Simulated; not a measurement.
# SiCs2F6, PBE: a self-consistent calculation at fixed positions

Program: an electronic-structure code (development build), plane waves with its own PAW datasets. The cell is a slab in vacuum. It was generated, and needn't be a real material.

## Input

Lengths are in Å, energies in eV and positions fractional. Keys for the starting density, mixing and convergence are left out.

```yaml
crystal:
  lattice:
    - [9.123289, 0.0, 0.0]
    - [0.011781, 6.45771, 0.0]
    - [0.0, 0.0, 18.87394663]
  atoms:
    - { symbol: Si, position: [0.105858, 0.106922, 0.45035626] }
    - { symbol: Cs, position: [0.348111, 0.603779, 0.45355914] }
    - { symbol: Cs, position: [0.862707, 0.605015, 0.45306357] }
    - { symbol: F, position: [0.102226, 0.306086, 0.52473156] }
    - { symbol: F, position: [0.317115, 0.093876, 0.45485045] }
    - { symbol: F, position: [0.613368, 0.395944, 0.54964374] }
    - { symbol: F, position: [0.888404, 0.117982, 0.45326347] }
    - { symbol: F, position: [0.609217, 0.822382, 0.54940528] }
    - { symbol: F, position: [0.111192, 0.899263, 0.52550802] }
kpoints:
  mp_grid: { grid: [2, 3, 1], shift: [0.0, 0.0, 0.0] }
magnetization:
  spin_polarized: false
scf:
  occupations: { method: methfessel_paxton, width: 0.0158 }
  lower_state_search: "off"
hamiltonian:
  pseudopotentials: { kind: paw }
  xc: pbe
efield:
  axis: 3
  dipole_correction: true
basis:
  ecutwfc: 420
```

## Result

- Free energy: -16827.1569 eV per cell, -1869.6841 eV per atom (its zero depends on the PAW datasets)
- Energy extrapolated to zero smearing: -16827.1569 eV per cell
- Valence electrons: 64
- k-points at the start of the run: 4
- Spin: not polarised

Electrons near each atom are the smooth valence density's integral over a sphere (radii in Å: Si 1.40, Cs 1.40, F 0.96). The spheres may overlap, only waves up to 11 Å⁻¹ are summed, and the values aren't ionic charges.

| Atom | Electrons |
|---|---|
| Si 1 | 3.47 |
| Cs 2 | 6.66 |
| Cs 3 | 6.66 |
| F 4 | 6.63 |
| F 5 | 6.62 |
| F 6 | 6.43 |
| F 7 | 6.60 |
| F 8 | 6.43 |
| F 9 | 6.62 |

Long-wave Fourier components of the smooth valence density, as its integral over the cell times exp(-iG·r), in electrons:

| h k l | d, Å | Re | Im |
|---|---|---|---|
| 0 0 1 | 18.874 | -60.7 | -3.29 |
| 0 0 2 | 9.437 | 51.6 | 5.42 |
| 1 0 0 | 9.123 | 5.69 | -3.84 |
| 1 0 1 | 8.214 | -8.26 | 0.67 |
| 1 0 -1 | 8.214 | -3.11 | 7.16 |
| 1 0 2 | 6.559 | 10.3 | 1.63 |
| 1 0 -2 | 6.559 | 1.11 | -9.90 |
| 0 1 0 | 6.458 | 2.99 | -2.34 |
| 0 0 3 | 6.291 | -38.7 | -5.75 |
| 0 1 1 | 6.110 | -3.90 | 1.47 |
| 0 1 -1 | 6.110 | -2.21 | 3.30 |
| 0 1 2 | 5.329 | 4.88 | -0.63 |
| 0 1 -2 | 5.329 | 1.50 | -4.33 |
| 1 1 0 | 5.275 | 3.02 | -12.5 |

This state isn't known to be the ground state.
